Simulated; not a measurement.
# Ho2N2, PBE: a self-consistent calculation at fixed positions

Program: an electronic-structure code (development build), plane waves with its own PAW datasets. The cell is disordered. It was generated, and needn't be a real material.

## Input

Lengths are in Å, energies in eV and positions fractional. Keys for the starting density, mixing and convergence are left out.

```yaml
crystal:
  lattice:
    - [3.631868, -0.175006, 0.499791]
    - [-0.552475, 4.05069, 0.210246]
    - [0.139792, 0.31212, 4.287951]
  atoms:
    - { symbol: Ho, position: [0.845282, 0.224711, 0.172403] }
    - { symbol: Ho, position: [0.173614, 0.839709, 0.669302] }
    - { symbol: "N", position: [0.583714, 0.477327, 0.76799] }
    - { symbol: "N", position: [0.53327, 0.676832, 0.127317] }
kpoints:
  mp_grid: { grid: [5, 5, 4], shift: [0.5, 0.0, 0.5] }
magnetization:
  spin_polarized: false
scf:
  occupations: { method: fermi_dirac }
  lower_state_search: "off"
hamiltonian:
  pseudopotentials: { kind: paw }
  xc: pbe
basis:
  ecutwfc: 420
```

## Result

- Free energy: -23402.8993 eV per cell, -5850.7248 eV per atom (its zero depends on the PAW datasets)
- Energy extrapolated to zero smearing: -23402.3379 eV per cell
- Valence electrons: 52
- k-points at the start of the run: 50
- Spin: not polarised

Electrons near each atom are the smooth valence density's integral over a sphere (radii in Å: Ho 1.40, N 1.02). The spheres may overlap, only waves up to 11 Å⁻¹ are summed, and the values aren't ionic charges.

| Atom | Electrons |
|---|---|
| Ho 1 | 19.22 |
| Ho 2 | 19.18 |
| N 3 | 4.70 |
| N 4 | 4.67 |

Long-wave Fourier components of the smooth valence density, as its integral over the cell times exp(-iG·r), in electrons:

| h k l | d, Å | Re | Im |
|---|---|---|---|
| 0 0 1 | 4.194 | 3.09 | 0.99 |
| 0 1 0 | 3.985 | 5.23 | 0.83 |
| 1 0 0 | 3.549 | 8.39 | 1.84 |
| 0 1 1 | 3.136 | -23.8 | -7.89 |
| 1 0 1 | 3.004 | 17.3 | 10.0 |
| 1 -1 0 | 2.956 | -11.9 | -1.83 |
| 0 1 -1 | 2.692 | 14.3 | -11.3 |
| 1 0 -1 | 2.487 | -18.5 | 11.8 |
| 1 -1 1 | 2.469 | 19.5 | 13.3 |
| 1 1 0 | 2.424 | 25.0 | -9.47 |
| 1 -1 -1 | 2.366 | -18.4 | 6.47 |
| 1 1 1 | 2.334 | -4.23 | -0.85 |
| 0 0 2 | 2.097 | -13.3 | -18.6 |
| 0 2 0 | 1.992 | -12.2 | 4.61 |

This state isn't known to be the ground state.
